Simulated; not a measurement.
# C3Pd, r2SCAN: a self-consistent calculation at fixed positions

Program: an electronic-structure code (development build), plane waves with its own PAW datasets. The cell is a known structure type with other elements put in, at an estimated volume. It was generated, and needn't be a real material.

## Input

Lengths are in Å, energies in eV and positions fractional. Keys for the starting density, mixing and convergence are left out.

```yaml
crystal:
  lattice:
    - [0.0, 2.79089111, 2.79089111]
    - [2.79089111, 0.0, 2.79089111]
    - [2.79089111, 2.79089111, 0.0]
  atoms:
    - { symbol: C, position: [0.5, 0.5, 0.5] }
    - { symbol: Pd, position: [0.0, 0.0, 0.0] }
    - { symbol: C, position: [0.25, 0.25, 0.25] }
    - { symbol: C, position: [0.75, 0.75, 0.75] }
kpoints:
  mp_grid: { grid: [6, 6, 6], shift: [0.0, 0.0, 0.0] }
magnetization:
  spin_polarized: false
scf:
  occupations: { method: fermi_dirac }
  lower_state_search: "off"
hamiltonian:
  pseudopotentials: { kind: paw }
  xc: r2scan
basis:
  ecutwfc: 500
```

## Result

- Free energy: -7726.9797 eV per cell, -1931.7449 eV per atom (its zero depends on the PAW datasets)
- Energy extrapolated to zero smearing: -7726.9524 eV per cell
- Valence electrons: 30
- k-points at the start of the run: 16
- Spin: not polarised

Electrons near each atom are the smooth valence density's integral over a sphere (radii in Å: C 1.06, Pd 1.40). The spheres may overlap, only waves up to 11 Å⁻¹ are summed, and the values aren't ionic charges.

| Atom | Electrons |
|---|---|
| C 1 | 3.04 |
| Pd 2 | 17.22 |
| C 3 | 3.18 |
| C 4 | 3.18 |

Long-wave Fourier components of the smooth valence density, as its integral over the cell times exp(-iG·r), in electrons:

| h k l | d, Å | Re | Im |
|---|---|---|---|
| 0 0 1 | 3.223 | 9.90 | 0.00 |
| 0 1 0 | 3.223 | 9.90 | 0.00 |
| 1 0 0 | 3.223 | 9.90 | 0.00 |
| 1 1 1 | 3.223 | 9.90 | 0.00 |
| 0 1 1 | 2.791 | 8.88 | 0.00 |
| 1 0 1 | 2.791 | 8.88 | 0.00 |
| 1 1 0 | 2.791 | 8.88 | 0.00 |
| 0 1 -1 | 1.974 | 10.3 | 0.00 |
| 1 0 -1 | 1.974 | 10.3 | 0.00 |
| 1 1 2 | 1.974 | 10.3 | 0.00 |
| 1 2 1 | 1.974 | 10.3 | 0.00 |
| 1 -1 0 | 1.974 | 10.3 | 0.00 |
| 2 1 1 | 1.974 | 10.3 | 0.00 |
| 0 1 2 | 1.683 | 4.87 | 0.00 |

This state isn't known to be the ground state.
